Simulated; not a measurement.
# CoF6Pt, r2SCAN +U: a self-consistent calculation at fixed positions

Program: an electronic-structure code (development build), plane waves with its own PAW datasets. The cell is a known structure type with other elements put in, at an estimated volume. It was generated, and needn't be a real material.

## Input

Lengths are in Å, energies in eV and positions fractional. Keys for the starting density, mixing and convergence are left out.

```yaml
crystal:
  lattice:
    - [4.94630158, 0.0, 0.0]
    - [-2.47315029, 4.28362802, 0.0]
    - [-2.47315029, 1.42787634, 4.57507774]
  atoms:
    - { symbol: Co, position: [0.5, 0.5, 0.5] }
    - { symbol: F, position: [0.242, 0.118, 0.751] }
    - { symbol: F, position: [0.882, 0.373, 0.751] }
    - { symbol: F, position: [0.627, 0.758, 0.751] }
    - { symbol: F, position: [0.758, 0.882, 0.249] }
    - { symbol: F, position: [0.118, 0.627, 0.249] }
    - { symbol: F, position: [0.373, 0.242, 0.249] }
    - { symbol: Pt, position: [0.0, 0.0, 0.0] }
kpoints:
  mp_grid: { grid: [5, 5, 4], shift: [0.0, 0.0, 0.5] }
magnetization:
  spin_polarized: true
scf:
  occupations: { method: cold, width: 0.0177 }
hamiltonian:
  pseudopotentials: { kind: paw }
  xc: r2scan
  hubbard:
    projectors: all-electron-ortho-atomic
    sites: [{ species: Co, l: d, u_eff: 1.27 }]
basis:
  ecutwfc: 500
```

## Result

- Free energy: -22523.7397 eV per cell, -2815.4675 eV per atom (its zero depends on the PAW datasets)
- Energy extrapolated to zero smearing: -22523.7397 eV per cell
- Valence electrons: 77
- k-points at the start of the run: 50
- Spin: collinear
- Total spin moment of the cell: about 3.0 μB

Electrons near each atom are the smooth valence density's integral over a sphere (radii in Å: Co 1.39, F 0.96, Pt 1.40). The spheres may overlap, only waves up to 11 Å⁻¹ are summed, and the values aren't ionic charges. The spin moments are the program's own, from other spheres that don't overlap.

| Atom | Electrons | Spin moment, μB |
|---|---|---|
| Co 1 | 16.79 | 2.59 |
| F 2 | 6.79 | 0.03 |
| F 3 | 6.79 | 0.03 |
| F 4 | 6.79 | 0.03 |
| F 5 | 6.79 | 0.03 |
| F 6 | 6.79 | 0.03 |
| F 7 | 6.79 | 0.03 |
| Pt 8 | 17.85 | 0.03 |

Eigenvalues of the Hubbard occupation matrices (spin up; spin down):

- Co 1 3d: 0.97 0.97 1.00 1.00 1.00; 0.05 0.10 0.10 0.98 0.98

Long-wave Fourier components of the smooth valence density, as its integral over the cell times exp(-iG·r), in electrons:

| h k l | d, Å | Re | Im |
|---|---|---|---|
| 0 0 1 | 4.575 | -0.31 | 0.00 |
| 0 1 0 | 4.089 | 0.26 | 0.00 |
| 1 0 0 | 4.089 | 0.26 | 0.00 |
| 1 -1 -1 | 4.089 | 0.26 | 0.00 |
| 0 1 1 | 3.634 | 30.2 | 0.00 |
| 1 0 -1 | 3.634 | 30.2 | 0.00 |
| 1 -1 0 | 3.634 | 30.2 | 0.00 |
| 0 1 -1 | 2.678 | 17.2 | 0.00 |
| 1 0 1 | 2.678 | 17.2 | 0.00 |
| 1 -1 -2 | 2.678 | 17.2 | 0.00 |
| 1 -2 -1 | 2.473 | 6.15 | 0.00 |
| 1 1 0 | 2.473 | 6.15 | 0.00 |
| 2 -1 -1 | 2.473 | 6.15 | 0.00 |
| 0 1 2 | 2.311 | -3.50 | 0.00 |

This state isn't known to be the ground state.
